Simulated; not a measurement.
# Mg2S2O8, PBE: a self-consistent calculation at fixed positions

Program: an electronic-structure code (development build), plane waves with its own PAW datasets. The cell is strained, with displaced atoms. It was generated, and needn't be a real material.

## Input

Lengths are in Å, energies in eV and positions fractional. Keys for the starting density, mixing and convergence are left out.

```yaml
crystal:
  lattice:
    - [2.513821, 3.752676, 0.057097]
    - [2.528618, -3.762397, 0.09435]
    - [-0.189483, 0.030619, -6.461859]
  atoms:
    - { symbol: Mg, position: [0.994407, 0.008015, 0.001745] }
    - { symbol: Mg, position: [0.996651, 0.992551, 0.493041] }
    - { symbol: S, position: [0.348504, 0.652278, 0.745541] }
    - { symbol: S, position: [0.646072, 0.350571, 0.250816] }
    - { symbol: O, position: [0.239792, 0.749958, 0.9399] }
    - { symbol: O, position: [0.75444, 0.251269, 0.44123] }
    - { symbol: O, position: [0.760926, 0.251696, 0.065544] }
    - { symbol: O, position: [0.249513, 0.747954, 0.558301] }
    - { symbol: O, position: [0.680928, 0.768064, 0.743744] }
    - { symbol: O, position: [0.283279, 0.220787, 0.257924] }
    - { symbol: O, position: [0.755054, 0.685072, 0.243001] }
    - { symbol: O, position: [0.231917, 0.299276, 0.755959] }
kpoints:
  mp_grid: { grid: [4, 4, 3], shift: [0.0, 0.0, 0.5] }
magnetization:
  spin_polarized: false
scf:
  occupations: { method: fermi_dirac, width: 0.0108 }
  lower_state_search: "off"
hamiltonian:
  pseudopotentials: { kind: paw }
  xc: pbe
basis:
  ecutwfc: 420
```

## Result

- Free energy: -10192.8080 eV per cell, -849.4007 eV per atom (its zero depends on the PAW datasets)
- Energy extrapolated to zero smearing: -10192.8080 eV per cell
- Valence electrons: 80
- k-points at the start of the run: 26
- Spin: not polarised

Electrons near each atom are the smooth valence density's integral over a sphere (radii in Å: Mg 1.40, S 1.32, O 0.95). The spheres may overlap, only waves up to 11 Å⁻¹ are summed, and the values aren't ionic charges.

| Atom | Electrons |
|---|---|
| Mg 1 | 9.96 |
| Mg 2 | 9.83 |
| S 3 | 10.98 |
| S 4 | 10.65 |
| O 5 | 6.02 |
| O 6 | 6.03 |
| O 7 | 6.08 |
| O 8 | 6.09 |
| O 9 | 6.15 |
| O 10 | 5.98 |
| O 11 | 6.12 |
| O 12 | 6.01 |

Long-wave Fourier components of the smooth valence density, as the integral over the cell of the density times exp(-iG·r), in electrons:

| h k l | d, Å | Re | Im |
|---|---|---|---|
| 0 0 1 | 6.453 | -0.29 | -0.66 |
| 0 1 0 | 4.190 | 9.64 | -0.16 |
| 1 0 0 | 4.177 | 10.2 | -0.03 |
| 1 -1 0 | 3.757 | 11.3 | 1.16 |
| 0 1 -1 | 3.605 | 12.5 | -0.39 |
| 1 0 -1 | 3.579 | -11.8 | 1.26 |
| 1 0 1 | 3.438 | 12.8 | -0.86 |
| 0 1 1 | 3.430 | -12.3 | -0.89 |
| 1 -1 1 | 3.261 | -12.7 | -0.07 |
| 1 -1 -1 | 3.234 | 12.7 | 1.22 |
| 0 0 2 | 3.227 | 4.38 | 0.20 |
| 0 1 -2 | 2.627 | 15.9 | -0.37 |
| 1 0 -2 | 2.609 | 16.3 | -0.19 |
| 1 1 0 | 2.518 | 16.7 | -1.66 |

This state isn't known to be the ground state.
